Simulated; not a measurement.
# Ni3Ta, LDA: a self-consistent calculation at fixed positions

Program: an electronic-structure code (development build), plane waves with its own PAW datasets. The cell is a known structure type with other elements put in, at an estimated volume. It was generated, and needn't be a real material.

## Input

Lengths are in Å, energies in eV and positions fractional. Keys for the starting density, mixing and convergence are left out.

```yaml
crystal:
  lattice:
    - [0.0, 3.624494, 0.0]
    - [3.624494, 0.0, 0.0]
    - [1.812247, 1.812247, -3.696532]
  atoms:
    - { symbol: Ni, position: [0.5, 0.5, 0.0] }
    - { symbol: Ta, position: [0.0, 0.0, 0.0] }
    - { symbol: Ni, position: [0.75, 0.25, 0.5] }
    - { symbol: Ni, position: [0.25, 0.75, 0.5] }
kpoints:
  mp_grid: { grid: [6, 6, 5], shift: [0.5, 0.5, 0.0] }
magnetization:
  spin_polarized: false
scf:
  occupations: { method: fermi_dirac }
  lower_state_search: "off"
hamiltonian:
  pseudopotentials: { kind: paw }
  xc: lda
basis:
  ecutwfc: 420
```

## Result

- Free energy: -27004.3211 eV per cell, -6751.0803 eV per atom (its zero depends on the PAW datasets)
- Energy extrapolated to zero smearing: -27004.2942 eV per cell
- Valence electrons: 67
- k-points at the start of the run: 54
- Spin: not polarised

Electrons near each atom are the smooth valence density's integral over a sphere (radii in Å: Ni 1.38, Ta 1.40). The spheres may overlap, only waves up to 11 Å⁻¹ are summed, and the values aren't ionic charges.

| Atom | Electrons |
|---|---|
| Ni 1 | 18.12 |
| Ta 2 | 11.53 |
| Ni 3 | 18.10 |
| Ni 4 | 18.10 |

Long-wave Fourier components of the smooth valence density, as its integral over the cell times exp(-iG·r), in electrons:

| h k l | d, Å | Re | Im |
|---|---|---|---|
| 0 0 1 | 3.696 | -6.79 | 0.00 |
| 0 1 0 | 3.254 | -6.98 | 0.00 |
| 0 1 1 | 3.254 | -6.98 | 0.00 |
| 1 0 0 | 3.254 | -6.98 | 0.00 |
| 1 0 1 | 3.254 | -6.98 | 0.00 |
| 1 1 1 | 2.563 | -7.20 | 0.00 |
| 1 -1 0 | 2.563 | -7.20 | 0.00 |
| 1 1 0 | 2.106 | 36.4 | 0.00 |
| 1 1 2 | 2.106 | 36.4 | 0.00 |
| 1 -1 1 | 2.106 | 36.4 | 0.00 |
| 1 -1 -1 | 2.106 | 36.4 | 0.00 |
| 0 1 2 | 2.038 | -7.04 | 0.00 |
| 0 1 -1 | 2.038 | -7.04 | 0.00 |
| 1 0 2 | 2.038 | -7.04 | 0.00 |

This state isn't known to be the ground state.
